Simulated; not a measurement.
# Ba3HfNb2O9, r2SCAN: a self-consistent calculation at fixed positions

Program: an electronic-structure code (development build), plane waves with its own PAW datasets. The cell is a known structure type with other elements put in, at an estimated volume. It was generated, and needn't be a real material.

## Input

Lengths are in Å, energies in eV and positions fractional. Keys for the starting density, mixing and convergence are left out.

```yaml
crystal:
  lattice:
    - [5.856756, 0.0, 0.0]
    - [-2.928378, 5.072102, 0.0]
    - [0.0, 0.0, 7.187411]
  atoms:
    - { symbol: Ba, position: [0.33333, 0.66667, 0.66814] }
    - { symbol: Ba, position: [0.66667, 0.33333, 0.33186] }
    - { symbol: Ba, position: [0.0, 0.0, 0.0] }
    - { symbol: Hf, position: [0.0, 0.0, 0.5] }
    - { symbol: Nb, position: [0.33333, 0.66667, 0.17921] }
    - { symbol: Nb, position: [0.66667, 0.33333, 0.82079] }
    - { symbol: O, position: [0.5, 0.0, 0.0] }
    - { symbol: O, position: [0.0, 0.5, 0.0] }
    - { symbol: O, position: [0.5, 0.5, 0.0] }
    - { symbol: O, position: [0.17061, 0.34122, 0.3257] }
    - { symbol: O, position: [0.65878, 0.82939, 0.3257] }
    - { symbol: O, position: [0.17061, 0.82939, 0.3257] }
    - { symbol: O, position: [0.34122, 0.17061, 0.6743] }
    - { symbol: O, position: [0.82939, 0.65878, 0.6743] }
    - { symbol: O, position: [0.82939, 0.17061, 0.6743] }
kpoints:
  mp_grid: { grid: [4, 4, 3], shift: [0.0, 0.0, 0.0] }
magnetization:
  spin_polarized: false
scf:
  occupations: { method: fermi_dirac, width: 0.1221 }
  lower_state_search: "off"
hamiltonian:
  pseudopotentials: { kind: paw }
  xc: r2scan
total_charge: -2
basis:
  ecutwfc: 500
```

## Result

- Free energy: -47866.3661 eV per cell, -3191.0911 eV per atom (its zero depends on the PAW datasets)
- Energy extrapolated to zero smearing: -47866.2432 eV per cell
- Valence electrons: 138
- k-points at the start of the run: 9
- Spin: not polarised

Electrons near each atom are the smooth valence density's integral over a sphere (radii in Å: Ba 1.40, Hf 1.40, Nb 1.40, O 0.95). The spheres may overlap, only waves up to 11 Å⁻¹ are summed, and the values aren't ionic charges.

| Atom | Electrons |
|---|---|
| Ba 1 | 7.45 |
| Ba 2 | 7.45 |
| Ba 3 | 7.44 |
| Hf 4 | 24.48 |
| Nb 5 | 12.15 |
| Nb 6 | 12.15 |
| O 7 | 5.76 |
| O 8 | 5.76 |
| O 9 | 5.76 |
| O 10 | 5.82 |
| O 11 | 5.82 |
| O 12 | 5.82 |
| O 13 | 5.82 |
| O 14 | 5.82 |
| O 15 | 5.82 |

Long-wave Fourier components of the smooth valence density, as its integral over the cell times exp(-iG·r), in electrons:

| h k l | d, Å | Re | Im |
|---|---|---|---|
| 0 0 1 | 7.187 | -12.4 | 0.00 |
| 0 1 0 | 5.072 | 11.1 | 0.00 |
| 1 0 0 | 5.072 | 11.1 | 0.00 |
| 1 -1 0 | 5.072 | 11.1 | 0.00 |
| 1 0 1 | 4.144 | -38.0 | 0.00 |
| 1 0 -1 | 4.144 | -9.30 | 0.00 |
| 1 -1 1 | 4.144 | -9.30 | 0.00 |
| 1 -1 -1 | 4.144 | -38.0 | 0.00 |
| 0 1 1 | 4.144 | -9.30 | 0.00 |
| 0 1 -1 | 4.144 | -38.0 | 0.00 |
| 0 0 2 | 3.594 | 6.79 | 0.00 |
| 0 1 2 | 2.932 | 26.6 | 0.00 |
| 0 1 -2 | 2.932 | 12.6 | 0.00 |
| 1 0 2 | 2.932 | 12.6 | 0.00 |

This state isn't known to be the ground state.
